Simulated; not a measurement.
# Sr4Pd4In2, a composed functional: a self-consistent calculation at fixed positions

Program: an electronic-structure code (development build), plane waves with its own PAW datasets. The cell is a slab in vacuum. It was generated, and needn't be a real material.

## Input

Lengths are in Å, energies in eV and positions fractional. Keys for the starting density, mixing and convergence are left out.

```yaml
crystal:
  lattice:
    - [6.196054, 0.0, 0.0]
    - [0.080417, 9.598827, 0.0]
    - [0.0, 0.0, 20.67242334]
  atoms:
    - { symbol: Sr, position: [0.657994, 0.118064, 0.54236933] }
    - { symbol: Sr, position: [0.141743, 0.366933, 0.58882421] }
    - { symbol: Sr, position: [0.44093, 0.442746, 0.41117579] }
    - { symbol: Sr, position: [0.425306, 0.752699, 0.50257524] }
    - { symbol: Pd, position: [0.200093, 0.042022, 0.58479] }
    - { symbol: Pd, position: [0.669566, 0.498964, 0.54769478] }
    - { symbol: Pd, position: [0.954818, 0.315627, 0.45214978] }
    - { symbol: Pd, position: [0.911794, 0.887159, 0.48650998] }
    - { symbol: In, position: [0.141468, 0.097008, 0.47133831] }
    - { symbol: In, position: [0.951546, 0.61111, 0.47203381] }
kpoints:
  mp_grid: { grid: [3, 2, 1], shift: [0.0, 0.5, 0.0] }
magnetization:
  spin_polarized: false
scf:
  occupations: { method: fermi_dirac }
  lower_state_search: "off"
hamiltonian:
  pseudopotentials: { kind: paw }
  xc: { exchange: { rpw86: 0.12, b88: 0.88 }, correlation: pbesol }
efield:
  axis: 3
  dipole_correction: true
basis:
  ecutwfc: 420
```

## Result

- Free energy: -53541.2532 eV per cell, -5354.1253 eV per atom (its zero depends on the PAW datasets)
- Energy extrapolated to zero smearing: -53541.1430 eV per cell
- Valence electrons: 138
- k-points at the start of the run: 3
- Spin: not polarised

Electrons near each atom are the smooth valence density's integral over a sphere (radii in Å: Sr 1.40, Pd 1.40, In 1.40). The spheres may overlap, only waves up to 11 Å⁻¹ are summed, and the values aren't ionic charges.

| Atom | Electrons |
|---|---|
| Sr 1 | 8.04 |
| Sr 2 | 8.00 |
| Sr 3 | 7.97 |
| Sr 4 | 8.02 |
| Pd 5 | 17.28 |
| Pd 6 | 17.22 |
| Pd 7 | 17.30 |
| Pd 8 | 17.29 |
| In 9 | 11.79 |
| In 10 | 11.54 |

Long-wave Fourier components of the smooth valence density, as its integral over the cell times exp(-iG·r), in electrons:

| h k l | d, Å | Re | Im |
|---|---|---|---|
| 0 0 1 | 20.672 | -128 | 5.73 |
| 0 0 2 | 10.336 | 102 | -8.56 |
| 0 1 0 | 9.599 | -1.20 | -15.1 |
| 0 1 1 | 8.706 | 2.55 | 19.0 |
| 0 1 -1 | 8.706 | -1.29 | 5.08 |
| 0 1 2 | 7.034 | -1.87 | -14.9 |
| 0 1 -2 | 7.034 | 3.59 | 7.03 |
| 0 0 3 | 6.891 | -68.5 | 6.91 |
| 1 0 0 | 6.196 | 30.8 | 0.75 |
| 1 0 1 | 5.935 | -24.9 | -6.90 |
| 1 0 -1 | 5.935 | -34.5 | 0.55 |
| 0 1 3 | 5.598 | -0.84 | 4.02 |
| 0 1 -3 | 5.598 | -4.75 | -16.7 |
| 1 0 2 | 5.314 | 19.3 | 18.2 |

This state isn't known to be the ground state.
